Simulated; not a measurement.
# Bi4Cu4O12, PBE +U: a self-consistent calculation at fixed positions

Program: an electronic-structure code (development build), plane waves with its own PAW datasets. The cell is a known structure type with other elements put in, at an estimated volume. It was generated, and needn't be a real material.

## Input

Lengths are in Å, energies in eV and positions fractional. Keys for the starting density, mixing and convergence are left out.

```yaml
crystal:
  lattice:
    - [0.0, 9.82390864, 0.0]
    - [-5.67183691, 6.54926873, 4.70447634]
    - [0.0, 6.54926873, 4.70447634]
  atoms:
    - { symbol: Bi, position: [0.0, 0.0, 0.0], spin: 0.0 }
    - { symbol: Bi, position: [0.5, 0.5, 0.5], spin: 0.0 }
    - { symbol: Bi, position: [0.0, 0.0, 0.5], spin: 0.0 }
    - { symbol: Bi, position: [0.5, 0.5, 0.0], spin: 0.0 }
    - { symbol: Cu, position: [0.05832, 0.5, 0.16252], spin: 1.0 }
    - { symbol: Cu, position: [0.55832, 0.0, 0.66252], spin: 1.0 }
    - { symbol: Cu, position: [0.05832, 0.5, 0.66252], spin: -1.0 }
    - { symbol: Cu, position: [0.55832, 0.0, 0.16252], spin: -1.0 }
    - { symbol: O, position: [0.10317, 0.56135, 0.29702], spin: 0.0 }
    - { symbol: O, position: [0.60317, 0.06135, 0.79702], spin: 0.0 }
    - { symbol: O, position: [0.30937, 0.23245, 0.62592], spin: 0.0 }
    - { symbol: O, position: [0.80937, 0.73245, 0.12592], spin: 0.0 }
    - { symbol: O, position: [0.37072, 0.7062, 0.15217], spin: 0.0 }
    - { symbol: O, position: [0.87072, 0.2062, 0.65217], spin: 0.0 }
    - { symbol: O, position: [0.37072, 0.2938, 0.06457], spin: 0.0 }
    - { symbol: O, position: [0.87072, 0.7938, 0.56457], spin: 0.0 }
    - { symbol: O, position: [0.10317, 0.43865, 0.91972], spin: 0.0 }
    - { symbol: O, position: [0.60317, 0.93865, 0.41972], spin: 0.0 }
    - { symbol: O, position: [0.30937, 0.76755, 0.59082], spin: 0.0 }
    - { symbol: O, position: [0.80937, 0.26755, 0.09082], spin: 0.0 }
kpoints:
  mp_grid: { grid: [3, 3, 5], shift: [0.0, 0.5, 0.5] }
magnetization:
  spin_polarized: true
scf:
  occupations: { method: fermi_dirac, width: 0.0444 }
hamiltonian:
  pseudopotentials: { kind: paw }
  xc: pbe
  hubbard:
    projectors: all-electron-ortho-atomic
    sites: [{ species: Cu, l: d, u_eff: 6.18 }]
basis:
  ecutwfc: 420
```

## Result

- Free energy: -82874.4580 eV per cell, -4143.7229 eV per atom (its zero depends on the PAW datasets)
- Energy extrapolated to zero smearing: -82874.4481 eV per cell
- Valence electrons: 208
- k-points at the start of the run: 23
- Spin: collinear

Electrons near each atom are the smooth valence density's integral over a sphere (radii in Å: Bi 1.40, Cu 1.40, O 0.95). The spheres may overlap, only waves up to 11 Å⁻¹ are summed, and the values aren't ionic charges. The spin moments are the program's own, from other spheres that don't overlap.

| Atom | Electrons | Spin moment, μB |
|---|---|---|
| Bi 1 | 12.57 | 0.00 |
| Bi 2 | 12.57 | 0.00 |
| Bi 3 | 12.57 | 0.00 |
| Bi 4 | 12.57 | 0.00 |
| Cu 5 | 18.86 | 0.56 |
| Cu 6 | 18.86 | 0.56 |
| Cu 7 | 18.86 | -0.56 |
| Cu 8 | 18.86 | -0.56 |
| O 9 | 5.56 | 0.06 |
| O 10 | 5.56 | 0.06 |
| O 11 | 5.56 | 0.06 |
| O 12 | 5.56 | 0.06 |
| O 13 | 5.56 | 0.06 |
| O 14 | 5.56 | 0.06 |
| O 15 | 5.56 | -0.06 |
| O 16 | 5.56 | -0.06 |
| O 17 | 5.56 | -0.06 |
| O 18 | 5.56 | -0.06 |
| O 19 | 5.56 | -0.06 |
| O 20 | 5.56 | -0.06 |

Long-wave Fourier components of the smooth valence density, as its integral over the cell times exp(-iG·r), in electrons:

| h k l | d, Å | Re | Im |
|---|---|---|---|
| 1 1 0 | 4.032 | -32.0 | 36.3 |
| 1 -1 0 | 4.032 | -32.0 | 36.3 |
| 2 2 2 | 4.032 | -32.0 | -36.3 |
| 2 0 0 | 2.866 | 62.9 | -25.6 |
| 1 1 2 | 2.866 | 62.9 | 25.6 |
| 1 3 2 | 2.866 | 62.9 | 25.6 |
| 0 2 0 | 2.836 | 66.6 | 0.00 |
| 3 1 2 | 2.836 | 66.6 | 0.00 |
| 3 3 2 | 2.836 | 66.6 | 0.00 |
| 3 0 1 | 2.429 | -16.9 | -13.6 |
| 3 2 1 | 2.429 | 16.9 | 13.6 |
| 0 1 -1 | 2.429 | -16.9 | -13.6 |
| 0 3 1 | 2.429 | 16.9 | -13.6 |
| 3 2 3 | 2.429 | 16.9 | -13.6 |

This state isn't known to be the ground state.
